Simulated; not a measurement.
# Rb2Sc2S4, r2SCAN: a self-consistent calculation at fixed positions

Program: an electronic-structure code (development build), plane waves with its own PAW datasets. The cell is strained, with displaced atoms. It was generated, and needn't be a real material.

## Input

Lengths are in Å, energies in eV and positions fractional. Keys for the starting density, mixing and convergence are left out.

```yaml
crystal:
  lattice:
    - [5.848278, 3.369747, 0.016418]
    - [-1.951659, 3.373615, 0.001164]
    - [1.964465, 1.134586, 7.667626]
  atoms:
    - { symbol: Rb, position: [0.002758, 0.992884, 0.99703] }
    - { symbol: Rb, position: [0.49476, 0.522198, 0.995046] }
    - { symbol: Sc, position: [0.011692, 0.512084, 0.52386] }
    - { symbol: Sc, position: [0.490471, 0.998944, 0.486014], spin: 1.0 }
    - { symbol: S, position: [0.278605, 0.552358, 0.6742] }
    - { symbol: S, position: [0.766721, 0.048162, 0.679955] }
    - { symbol: S, position: [0.2469, 0.014959, 0.319279] }
    - { symbol: S, position: [0.741974, 0.471635, 0.311252] }
kpoints:
  mp_grid: { grid: [3, 5, 3], shift: [0.0, 0.0, 0.5] }
magnetization:
  spin_polarized: true
scf:
  occupations: { method: fermi_dirac, width: 0.0383 }
hamiltonian:
  pseudopotentials: { kind: paw }
  xc: r2scan
basis:
  ecutwfc: 500
total_charge: 1.0
```

## Result

- Free energy: -14481.2546 eV per cell, -1810.1568 eV per atom (its zero depends on the PAW datasets)
- Energy extrapolated to zero smearing: -14481.2454 eV per cell
- Valence electrons: 63
- k-points at the start of the run: 23
- Spin: collinear
- Total spin moment of the cell: about -0.7 μB

Electrons near each atom are the smooth valence density's integral over a sphere (radii in Å: Rb 1.40, Sc 1.40, S 1.32). The spheres may overlap, only waves up to 11 Å⁻¹ are summed, and the values aren't ionic charges. The spin moments are the program's own, from other spheres that don't overlap.

| Atom | Electrons | Spin moment, μB |
|---|---|---|
| Rb 1 | 7.46 | -0.01 |
| Rb 2 | 7.46 | -0.01 |
| Sc 3 | 9.37 | 0.01 |
| Sc 4 | 9.46 | 0.01 |
| S 5 | 5.39 | -0.06 |
| S 6 | 5.28 | -0.15 |
| S 7 | 5.34 | -0.06 |
| S 8 | 5.22 | -0.22 |

Long-wave Fourier components of the smooth valence density, as its integral over the cell times exp(-iG·r), in electrons:

| h k l | d, Å | Re | Im |
|---|---|---|---|
| 0 0 1 | 7.662 | -13.1 | 0.75 |
| 1 0 0 | 6.468 | -0.56 | -1.60 |
| 1 0 1 | 5.833 | 0.35 | 3.11 |
| 1 0 -1 | 4.365 | 0.26 | -0.57 |
| 0 1 0 | 3.897 | 0.17 | 0.70 |
| 0 0 2 | 3.831 | 15.4 | -0.84 |
| 1 0 2 | 3.808 | 0.06 | -5.22 |
| 0 1 1 | 3.475 | -1.13 | -1.04 |
| 0 1 -1 | 3.473 | 0.89 | 2.26 |
| 2 0 1 | 3.341 | -0.29 | 0.64 |
| 1 -1 0 | 3.341 | -5.22 | 0.13 |
| 1 1 0 | 3.336 | -0.59 | -0.38 |
| 1 -1 1 | 3.242 | 11.8 | -0.46 |
| 1 1 1 | 3.239 | 10.4 | 0.91 |

This state isn't known to be the ground state.
